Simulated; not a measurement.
# Na5ReO6, a composed functional: a self-consistent calculation at fixed positions

Program: an electronic-structure code (development build), plane waves with its own PAW datasets. The cell is a slab in vacuum. It was generated, and needn't be a real material.

## Input

Lengths are in Å, energies in eV and positions fractional. Keys for the starting density, mixing and convergence are left out.

```yaml
crystal:
  lattice:
    - [5.513802, 0.0, 0.0]
    - [0.99539, 5.137122, 0.0]
    - [0.0, 0.0, 13.396499]
  atoms:
    - { symbol: Na, position: [0.185537, 0.278912, 0.245475] }
    - { symbol: Na, position: [0.048341, 0.283087, 0.024519] }
    - { symbol: Na, position: [0.675698, 0.585743, 0.196994] }
    - { symbol: Na, position: [0.545417, 0.036317, 0.08271] }
    - { symbol: Na, position: [0.741247, 0.069824, 0.328657] }
    - { symbol: Re, position: [0.147947, 0.768094, 0.134425] }
    - { symbol: O, position: [0.331766, 0.472278, 0.141022] }
    - { symbol: O, position: [0.970899, 0.702487, 0.259675] }
    - { symbol: O, position: [0.937909, 0.103488, 0.16636] }
    - { symbol: O, position: [0.252082, 0.88474, 0.012301] }
    - { symbol: O, position: [0.85348, 0.692455, 0.068332] }
    - { symbol: O, position: [0.342022, 0.915903, 0.210553] }
kpoints:
  mp_grid: { grid: [4, 4, 1], shift: [0.5, 0.5, 0.0] }
magnetization:
  spin_polarized: false
scf:
  occupations: { method: gaussian, width: 0.0824 }
hamiltonian:
  pseudopotentials: { kind: paw }
  xc: { exchange: slater, correlation: pbe }
basis:
  ecutwfc: 420
```

## Result

- Free energy: -21080.0403 eV per cell, -1756.6700 eV per atom (its zero depends on the PAW datasets)
- Energy extrapolated to zero smearing: -21080.0403 eV per cell
- Valence electrons: 96
- k-points at the start of the run: 8
- Spin: not polarised

Electrons near each atom are the smooth valence density's integral over a sphere (radii in Å: Na 1.40, Re 1.40, O 0.95). The spheres may overlap, only waves up to 11 Å⁻¹ are summed, and the values aren't ionic charges.

| Atom | Electrons |
|---|---|
| Na 1 | 9.09 |
| Na 2 | 8.53 |
| Na 3 | 8.86 |
| Na 4 | 8.63 |
| Na 5 | 8.25 |
| Re 6 | 15.54 |
| O 7 | 5.88 |
| O 8 | 5.62 |
| O 9 | 5.66 |
| O 10 | 5.64 |
| O 11 | 5.62 |
| O 12 | 5.81 |

Long-wave Fourier components of the smooth valence density, as its integral over the cell times exp(-iG·r), in electrons:

| h k l | d, Å | Re | Im |
|---|---|---|---|
| 0 0 1 | 13.396 | 44.3 | -65.8 |
| 0 0 2 | 6.698 | -14.4 | -39.3 |
| 1 0 0 | 5.413 | 14.8 | -9.52 |
| 0 1 0 | 5.137 | 10.6 | 8.29 |
| 1 0 1 | 5.019 | 3.47 | -21.1 |
| 1 0 -1 | 5.019 | 11.0 | -4.18 |
| 0 1 1 | 4.797 | 9.23 | 2.46 |
| 0 1 -1 | 4.797 | -3.59 | 12.5 |
| 0 0 3 | 4.465 | -7.61 | -4.24 |
| 1 0 2 | 4.210 | -12.3 | -4.91 |
| 1 0 -2 | 4.210 | 11.7 | 0.39 |
| 1 1 0 | 4.140 | -3.86 | 0.53 |
| 0 1 2 | 4.076 | 15.7 | 0.76 |
| 0 1 -2 | 4.076 | -7.97 | -4.20 |

This state isn't known to be the ground state.
